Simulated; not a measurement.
# NiO2H2, a composed functional: a self-consistent calculation at fixed positions

Program: an electronic-structure code (development build), plane waves with its own PAW datasets. The cell is strained, with displaced atoms. It was generated, and needn't be a real material.

## Input

Lengths are in Å, energies in eV and positions fractional. Keys for the starting density, mixing and convergence are left out.

```yaml
crystal:
  lattice:
    - [3.054011, 0.007786, 0.008889]
    - [-1.520262, 2.595647, -0.031409]
    - [0.013094, -0.045866, 4.533746]
  atoms:
    - { symbol: Ni, position: [0.996411, 0.000256, 0.999899] }
    - { symbol: O, position: [0.341009, 0.665452, 0.209948] }
    - { symbol: O, position: [0.674368, 0.348372, 0.789252] }
    - { symbol: H, position: [0.326674, 0.667552, 0.456709] }
    - { symbol: H, position: [0.669687, 0.331573, 0.549515] }
kpoints:
  mp_grid: { grid: [4, 4, 2], shift: [0, 0, 0] }
magnetization:
  spin_polarized: false
scf:
  occupations: { method: fermi_dirac, width: 0.0237 }
hamiltonian:
  pseudopotentials: { kind: paw }
  xc: { preset: r2scan0, exx: 0.127 }
basis:
  ecutwfc: 500
```

## Result

The hybrid ran on the mesh above. Its free energy and density were then corrected to a 7×7×4 mesh, by adding the change that an r2SCAN run showed between the two meshes.

- Free energy: -7010.0696 eV per cell, -1402.0139 eV per atom (its zero depends on the PAW datasets)
- Valence electrons: 32
- k-points at the start of the run: 20
- Spin: not polarised

Electrons near each atom are the smooth valence density's integral over a sphere (radii in Å: Ni 1.38, O 0.95, H 0.66). The spheres may overlap, only waves up to 11 Å⁻¹ are summed, and the values aren't ionic charges.

| Atom | Electrons |
|---|---|
| Ni 1 | 18.19 |
| O 2 | 5.79 |
| O 3 | 5.81 |
| H 4 | 0.76 |
| H 5 | 0.81 |

Long-wave Fourier components of the smooth valence density, as its integral over the cell times exp(-iG·r), in electrons:

| h k l | d, Å | Re | Im |
|---|---|---|---|
| 0 0 1 | 4.533 | 16.9 | 0.04 |
| 1 0 0 | 2.639 | 8.25 | 0.48 |
| 1 -1 0 | 2.627 | 8.51 | 0.31 |
| 0 1 0 | 2.599 | 7.86 | 0.16 |
| 1 -1 1 | 2.288 | 17.5 | 0.26 |
| 1 0 -1 | 2.286 | 17.3 | 0.01 |
| 1 0 1 | 2.276 | 4.95 | 0.58 |
| 0 1 -1 | 2.275 | 5.05 | 0.29 |
| 0 0 2 | 2.267 | 5.86 | -0.04 |
| 1 -1 -1 | 2.258 | 4.91 | 0.33 |
| 0 1 1 | 2.235 | 16.8 | -0.22 |
| 1 -1 2 | 1.729 | 12.6 | 0.25 |
| 0 1 -2 | 1.726 | 9.62 | -0.04 |
| 1 0 -2 | 1.724 | 12.8 | -0.04 |

A later search on this cell and these settings reached a state 70 meV per atom lower, so the state above isn't the ground state.
